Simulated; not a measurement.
# Ga2CaAl2, PBE: a self-consistent calculation at fixed positions

Program: an electronic-structure code (development build), plane waves with its own PAW datasets. The cell is strained, with displaced atoms. It was generated, and needn't be a real material.

## Input

Lengths are in Å, energies in eV and positions fractional. Keys for the starting density, mixing and convergence are left out.

```yaml
crystal:
  lattice:
    - [-0.002395, 4.28949, -0.025042]
    - [4.220788, -0.002395, -0.023938]
    - [2.140015, 2.175787, -5.426355]
  atoms:
    - { symbol: Ga, position: [0.443426, 0.393487, 0.149851] }
    - { symbol: Ga, position: [0.583243, 0.7053, 0.754255] }
    - { symbol: Ca, position: [0.982858, 0.040455, 0.003735] }
    - { symbol: Al, position: [0.713413, 0.294312, 0.510997] }
    - { symbol: Al, position: [0.236887, 0.808813, 0.566703] }
kpoints:
  mp_grid: { grid: [5, 5, 4], shift: [0.5, 0.0, 0.5] }
magnetization:
  spin_polarized: false
scf:
  occupations: { method: fermi_dirac, width: 0.0156 }
  lower_state_search: "off"
hamiltonian:
  pseudopotentials: { kind: paw }
  xc: pbe
basis:
  ecutwfc: 420
```

## Result

- Free energy: -10457.4584 eV per cell, -2091.4917 eV per atom (its zero depends on the PAW datasets)
- Energy extrapolated to zero smearing: -10457.4575 eV per cell
- Valence electrons: 42
- k-points at the start of the run: 50
- Spin: not polarised

Electrons near each atom are the smooth valence density's integral over a sphere (radii in Å: Ga 1.40, Ca 1.40, Al 1.40). The spheres may overlap, only waves up to 11 Å⁻¹ are summed, and the values aren't ionic charges.

| Atom | Electrons |
|---|---|
| Ga 1 | 12.21 |
| Ga 2 | 12.70 |
| Ca 3 | 8.50 |
| Al 4 | 2.10 |
| Al 5 | 2.28 |

Long-wave Fourier components of the smooth valence density, as its integral over the cell times exp(-iG·r), in electrons:

| h k l | d, Å | Re | Im |
|---|---|---|---|
| 0 0 1 | 5.401 | 11.5 | 2.86 |
| 1 0 1 | 4.003 | -6.64 | -2.61 |
| 1 0 0 | 3.970 | -12.2 | 2.27 |
| 0 1 1 | 3.946 | -13.9 | -1.40 |
| 0 1 0 | 3.916 | -4.27 | 1.77 |
| 1 -1 0 | 3.010 | 19.5 | 5.05 |
| 1 1 1 | 3.006 | 22.5 | -2.21 |
| 1 0 2 | 2.774 | 11.9 | 4.37 |
| 0 1 2 | 2.755 | 4.05 | -2.10 |
| 1 0 -1 | 2.742 | 6.85 | -0.01 |
| 0 1 -1 | 2.724 | 13.6 | -7.14 |
| 0 0 2 | 2.701 | -5.71 | -8.21 |
| 1 1 2 | 2.646 | 13.1 | 0.55 |
| 1 -1 1 | 2.630 | 1.94 | -0.03 |

This state isn't known to be the ground state.
